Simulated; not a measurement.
# Pd3AgTm3Ge4, PBE: a self-consistent calculation at fixed positions

Program: an electronic-structure code (development build), plane waves with its own PAW datasets. The cell is a crystal's, with a point defect. It was generated, and needn't be a real material.

## Input

Lengths are in Å, energies in eV and positions fractional. Keys for the starting density, mixing and convergence are left out.

```yaml
crystal:
  lattice:
    - [0.137332, -0.084794, 4.206707]
    - [7.491544, -3.94525, 2.402994]
    - [7.077328, 3.388079, -1.944418]
  atoms:
    - { symbol: Pd, position: [0.787619, 0.931392, 0.403976] }
    - { symbol: Ag, position: [0.359415, 0.021763, 0.659357] }
    - { symbol: Pd, position: [0.252892, 0.413054, 0.958981] }
    - { symbol: Pd, position: [0.713889, 0.601537, 0.013042] }
    - { symbol: Tm, position: [0.507209, 0.36127, 0.396045] }
    - { symbol: Tm, position: [0.519893, 0.616034, 0.597088] }
    - { symbol: Tm, position: [0.95287, 0.015265, 0.020244] }
    - { symbol: Ge, position: [0.169525, 0.299104, 0.656971] }
    - { symbol: Ge, position: [0.83354, 0.666544, 0.336221] }
    - { symbol: Ge, position: [0.006259, 0.226688, 0.203916] }
    - { symbol: Ge, position: [0.981366, 0.777432, 0.78619] }
kpoints:
  mp_grid: { grid: [5, 3, 3], shift: [0.0, 0.0, 0.5] }
magnetization:
  spin_polarized: false
scf:
  occupations: { method: fermi_dirac, width: 0.0151 }
  lower_state_search: "off"
hamiltonian:
  pseudopotentials: { kind: paw }
  xc: pbe
basis:
  ecutwfc: 420
```

## Result

- Free energy: -84427.8897 eV per cell, -7675.2627 eV per atom (its zero depends on the PAW datasets)
- Energy extrapolated to zero smearing: -84427.8678 eV per cell
- Valence electrons: 198
- k-points at the start of the run: 23
- Spin: not polarised

Electrons near each atom are the smooth valence density's integral over a sphere (radii in Å: Pd 1.40, Ag 1.40, Tm 1.40, Ge 1.40). The spheres may overlap, only waves up to 11 Å⁻¹ are summed, and the values aren't ionic charges.

| Atom | Electrons |
|---|---|
| Pd 1 | 17.30 |
| Ag 2 | 18.31 |
| Pd 3 | 17.36 |
| Pd 4 | 17.41 |
| Tm 5 | 20.96 |
| Tm 6 | 20.96 |
| Tm 7 | 20.82 |
| Ge 8 | 13.25 |
| Ge 9 | 13.11 |
| Ge 10 | 12.96 |
| Ge 11 | 13.21 |

Long-wave Fourier components of the smooth valence density, as its integral over the cell times exp(-iG·r), in electrons:

| h k l | d, Å | Re | Im |
|---|---|---|---|
| 0 1 1 | 7.258 | -11.6 | -0.61 |
| 0 1 0 | 6.672 | -9.66 | 0.48 |
| 0 0 1 | 6.287 | -10.8 | 4.61 |
| 0 2 1 | 4.167 | 21.8 | -3.28 |
| 1 1 0 | 4.101 | -4.70 | 4.04 |
| 1 0 -1 | 3.968 | 8.49 | 9.69 |
| 0 1 2 | 3.889 | -19.5 | -7.79 |
| 1 1 -1 | 3.688 | -2.66 | 9.55 |
| 0 2 2 | 3.629 | 2.52 | -6.94 |
| 0 1 -1 | 3.615 | 14.5 | -5.04 |
| 1 0 0 | 3.575 | 4.65 | 10.3 |
| 1 2 0 | 3.418 | 8.99 | 5.79 |
| 0 2 0 | 3.336 | 13.0 | -0.76 |
| 1 2 1 | 3.273 | 13.8 | -13.9 |

This state isn't known to be the ground state.
